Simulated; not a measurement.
# Co2Cr4, HSE06: a self-consistent calculation at fixed positions

Program: an electronic-structure code (development build), plane waves with its own PAW datasets. The cell matches entry 1538331 of the Crystallography Open Database, at 0.995 times its volume per atom.

## Input

Lengths are in Å, energies in eV and positions fractional. Keys for the starting density, mixing and convergence are left out.

```yaml
crystal:
  lattice:
    - [0.0, 4.160493, 4.160493]
    - [4.160493, 0.0, 4.160493]
    - [4.160493, 4.160493, 0.0]
  atoms:
    - { symbol: Co, position: [0.0, 0.0, 0.0] }
    - { symbol: Co, position: [0.25, 0.25, 0.25] }
    - { symbol: Cr, position: [0.625, 0.625, 0.625] }
    - { symbol: Cr, position: [0.125, 0.625, 0.625] }
    - { symbol: Cr, position: [0.625, 0.625, 0.125] }
    - { symbol: Cr, position: [0.625, 0.125, 0.625] }
kpoints:
  mp_grid: { grid: [2, 2, 2], shift: [0, 0, 0] }
magnetization:
  spin_polarized: false
scf:
  occupations: { method: fermi_dirac }
hamiltonian:
  pseudopotentials: { kind: paw }
  xc: hse06
basis:
  ecutwfc: 420
```

## Result

The hybrid ran on the mesh above. Its free energy and density were then corrected to a 4×4×4 mesh, by adding the change that a PBE run showed between the two meshes.

- Free energy: -23730.5218 eV per cell, -3955.0870 eV per atom (its zero depends on the PAW datasets)
- Valence electrons: 90
- k-points at the start of the run: 3
- Spin: not polarised

Electrons near each atom are the smooth valence density's integral over a sphere (radii in Å: Co 1.39, Cr 1.40). The spheres may overlap, only waves up to 11 Å⁻¹ are summed, and the values aren't ionic charges.

| Atom | Electrons |
|---|---|
| Co 1 | 15.84 |
| Co 2 | 15.84 |
| Cr 3 | 12.66 |
| Cr 4 | 12.66 |
| Cr 5 | 12.66 |
| Cr 6 | 12.66 |

Long-wave Fourier components of the smooth valence density, as its integral over the cell times exp(-iG·r), in electrons:

| h k l | d, Å | Re | Im |
|---|---|---|---|
| 0 0 1 | 4.804 | -1.58 | 1.58 |
| 0 1 0 | 4.804 | -1.58 | 1.58 |
| 1 0 0 | 4.804 | -1.58 | 1.58 |
| 1 1 1 | 4.804 | -1.58 | -1.58 |
| 0 1 -1 | 2.942 | 25.2 | 0.00 |
| 1 0 -1 | 2.942 | 25.2 | 0.00 |
| 1 1 2 | 2.942 | 25.2 | 0.00 |
| 1 2 1 | 2.942 | 25.2 | 0.00 |
| 1 -1 0 | 2.942 | 25.2 | 0.00 |
| 2 1 1 | 2.942 | 25.2 | 0.00 |
| 1 1 -1 | 2.509 | 22.8 | -22.8 |
| 1 2 0 | 2.509 | 22.8 | 22.8 |
| 2 1 0 | 2.509 | 22.8 | 22.8 |
| 2 2 1 | 2.509 | 22.8 | -22.8 |

This state isn't known to be the ground state.
